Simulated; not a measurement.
# Cd2Cl4, r2SCAN: a self-consistent calculation at fixed positions

Program: an electronic-structure code (development build), plane waves with its own PAW datasets. The cell is a known structure type with other elements put in, at an estimated volume, with no exact symmetry. It was generated, and needn't be a real material.

## Input

Lengths are in Å, energies in eV and positions fractional. Keys for the starting density, mixing and convergence are left out.

```yaml
crystal:
  lattice:
    - [5.92567131, 3.39782782, -0.01681625]
    - [-1.95188795, 3.35740852, -0.00328059]
    - [1.96499232, 1.12097614, 5.97248007]
  atoms:
    - { symbol: Cd, position: [0.980397, 0.963201, 0.016664] }
    - { symbol: Cd, position: [0.509285, 0.531311, 0.995701] }
    - { symbol: Cl, position: [0.243566, 0.511249, 0.739943] }
    - { symbol: Cl, position: [0.731873, 0.021929, 0.815588] }
    - { symbol: Cl, position: [0.230356, 0.939969, 0.255317] }
    - { symbol: Cl, position: [0.700422, 0.500821, 0.279415] }
kpoints:
  mp_grid: { grid: [3, 5, 3], shift: [0.5, 0.0, 0.5] }
magnetization:
  spin_polarized: false
scf:
  occupations: { method: fermi_dirac }
  lower_state_search: "off"
hamiltonian:
  pseudopotentials: { kind: paw }
  xc: r2scan
basis:
  ecutwfc: 500
```

## Result

- Free energy: -20878.0678 eV per cell, -3479.6780 eV per atom (its zero depends on the PAW datasets)
- Energy extrapolated to zero smearing: -20878.0678 eV per cell
- Valence electrons: 68
- k-points at the start of the run: 23
- Spin: not polarised

Electrons near each atom are the smooth valence density's integral over a sphere (radii in Å: Cd 1.40, Cl 1.28). The spheres may overlap, only waves up to 11 Å⁻¹ are summed, and the values aren't ionic charges.

| Atom | Electrons |
|---|---|
| Cd 1 | 18.50 |
| Cd 2 | 18.61 |
| Cl 3 | 6.17 |
| Cl 4 | 6.31 |
| Cl 5 | 6.19 |
| Cl 6 | 6.21 |

Long-wave Fourier components of the smooth valence density, as the integral over the cell of the density times exp(-iG·r), in electrons:

| h k l | d, Å | Re | Im |
|---|---|---|---|
| 1 0 0 | 6.394 | -1.66 | 2.87 |
| 0 0 1 | 5.978 | 35.8 | -1.85 |
| 1 0 1 | 5.421 | 0.28 | 3.34 |
| 0 1 0 | 3.884 | -0.50 | 8.01 |
| 1 0 -1 | 3.757 | -0.57 | 5.62 |
| 2 0 1 | 3.352 | 25.6 | 0.38 |
| 1 -1 0 | 3.327 | 27.1 | 0.60 |
| 1 1 0 | 3.312 | 30.4 | 2.01 |
| 0 1 -1 | 3.259 | 0.26 | 7.65 |
| 0 1 1 | 3.254 | 4.14 | 3.78 |
| 2 0 0 | 3.197 | 13.0 | -2.60 |
| 1 0 2 | 3.169 | -3.55 | -0.20 |
| 1 -1 1 | 3.166 | 12.4 | -0.13 |
| 1 1 1 | 3.148 | 12.7 | -0.39 |

This state isn't known to be the ground state.
